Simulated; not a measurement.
# Cl2N2Ti2, LDA with spin-orbit coupling: a self-consistent calculation at fixed positions

Program: an electronic-structure code (development build), plane waves with its own PAW datasets. The cell is strained, with displaced atoms. It was generated, and needn't be a real material.

## Input

Lengths are in Å, energies in eV and positions fractional. Keys for the starting density, mixing and convergence are left out.

```yaml
crystal:
  lattice:
    - [3.983917, -0.007803, 0.004255]
    - [-0.006457, 3.196351, 0.015682]
    - [0.008434, 0.03756, 7.924085]
  atoms:
    - { symbol: Cl, position: [0.998659, 0.97747, 0.313086] }
    - { symbol: Cl, position: [0.479262, 0.524456, 0.648933] }
    - { symbol: "N", position: [0.985588, 0.015229, 0.95395] }
    - { symbol: "N", position: [0.495921, 0.564754, 0.061663] }
    - { symbol: Ti, position: [0.002616, 0.448527, 0.100851], spin: 1, spin_axis: [0.00106, 0.00474, 0.99999] }
    - { symbol: Ti, position: [0.512345, 0.060385, 0.91701], spin: 1, spin_axis: [0.00106, 0.00474, 0.99999] }
kpoints:
  mp_grid: { grid: [5, 6, 3], shift: [0.5, 0.5, 0.5] }
magnetization:
  noncollinear: true
  spin_orbit: true
scf:
  occupations: { method: fermi_dirac }
hamiltonian:
  pseudopotentials: { kind: paw_fr }
  xc: lda
basis:
  ecutwfc: 420
```

## Result

- Free energy: -7745.4548 eV per cell, -1290.9091 eV per atom (its zero depends on the PAW datasets)
- Energy extrapolated to zero smearing: -7745.4545 eV per cell
- Valence electrons: 48
- k-points at the start of the run: 90
- Spin: spinor wavefunctions, with every site's spin moment under 0.01 μB

Electrons near each atom are the smooth valence density's integral over a sphere (radii in Å: Cl 1.28, N 1.02, Ti 1.40). The spheres may overlap, only waves up to 11 Å⁻¹ are summed, and the values aren't ionic charges.

| Atom | Electrons |
|---|---|
| Cl 1 | 6.27 |
| Cl 2 | 6.11 |
| N 3 | 5.03 |
| N 4 | 4.97 |
| Ti 5 | 11.95 |
| Ti 6 | 11.64 |

Long-wave Fourier components of the smooth valence density, as its integral over the cell times exp(-iG·r), in electrons:

| h k l | d, Å | Re | Im |
|---|---|---|---|
| 0 0 1 | 7.924 | 20.9 | -2.16 |
| 1 0 0 | 3.984 | 0.08 | 0.24 |
| 0 0 2 | 3.962 | 8.57 | -2.69 |
| 1 0 1 | 3.562 | 0.47 | -12.6 |
| 1 0 -1 | 3.556 | 0.58 | 14.6 |
| 0 1 0 | 3.196 | 0.11 | -3.06 |
| 0 1 1 | 2.974 | 1.91 | -0.22 |
| 0 1 -1 | 2.954 | 0.74 | -7.22 |
| 1 0 2 | 2.812 | -3.51 | -2.72 |
| 1 0 -2 | 2.806 | -1.11 | 3.83 |
| 0 0 3 | 2.641 | 6.62 | 1.87 |
| 0 1 2 | 2.499 | 1.79 | 16.4 |
| 1 -1 0 | 2.498 | -1.25 | 2.39 |
| 1 1 0 | 2.488 | -0.78 | 0.07 |

This state isn't known to be the ground state.
